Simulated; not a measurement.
# S2CrCu, a composed functional: a self-consistent calculation at fixed positions

Program: an electronic-structure code (development build), plane waves with its own PAW datasets. The cell is a crystal's, with a point defect. It was generated, and needn't be a real material.

## Input

Lengths are in Å, energies in eV and positions fractional. Keys for the starting density, mixing and convergence are left out.

```yaml
crystal:
  lattice:
    - [3.44161, 0.057218, 0.005575]
    - [-1.671253, 2.954017, -0.059844]
    - [-0.023053, -2.106364, 6.476365]
  atoms:
    - { symbol: S, position: [0.143361, 0.265269, 0.440533] }
    - { symbol: Cr, position: [0.968352, 0.998193, 0.013875] }
    - { symbol: Cu, position: [0.24126, 0.538734, 0.798685] }
    - { symbol: S, position: [0.730021, 0.451865, 0.229111] }
kpoints:
  mp_grid: { grid: [4, 4, 2], shift: [0, 0, 0] }
magnetization:
  spin_polarized: false
scf:
  occupations: { method: fermi_dirac }
hamiltonian:
  pseudopotentials: { kind: paw }
  xc: { preset: r2scan0, exx: 0.152 }
basis:
  ecutwfc: 500
```

## Result

The hybrid ran on the mesh above. Its free energy and density were then corrected to a 6×6×3 mesh, by adding the change that an r2SCAN run showed between the two meshes.

- Free energy: -11817.4807 eV per cell, -2954.3702 eV per atom (its zero depends on the PAW datasets)
- Valence electrons: 45
- k-points at the start of the run: 20
- Spin: not polarised

Electrons near each atom are the smooth valence density's integral over a sphere (radii in Å: S 1.32, Cr 1.40, Cu 1.40). The spheres may overlap, only waves up to 11 Å⁻¹ are summed, and the values aren't ionic charges.

| Atom | Electrons |
|---|---|
| S 1 | 5.31 |
| Cr 2 | 13.43 |
| Cu 3 | 18.59 |
| S 4 | 5.46 |

Long-wave Fourier components of the smooth valence density, as the integral over the cell of the density times exp(-iG·r), in electrons:

| h k l | d, Å | Re | Im |
|---|---|---|---|
| 0 0 1 | 6.435 | 14.0 | 9.14 |
| 0 0 2 | 3.217 | -3.15 | 8.10 |
| 1 0 0 | 2.980 | 11.1 | -12.2 |
| 0 1 -1 | 2.962 | 9.77 | 15.2 |
| 1 0 -1 | 2.898 | -7.77 | -0.19 |
| 1 -1 0 | 2.894 | 5.91 | 14.8 |
| 1 -1 1 | 2.828 | -8.51 | -0.94 |
| 0 1 0 | 2.818 | -7.19 | 0.56 |
| 0 1 -2 | 2.579 | 21.2 | 5.28 |
| 1 0 1 | 2.545 | 21.4 | -1.09 |
| 1 -1 -1 | 2.485 | 18.6 | 8.63 |
| 1 0 -2 | 2.398 | -1.09 | 10.0 |
| 1 -1 2 | 2.363 | 3.74 | -9.13 |
| 0 1 1 | 2.317 | -0.03 | -8.80 |

This state isn't known to be the ground state. Spin polarisation was switched off, and a magnetic state may lie much lower.
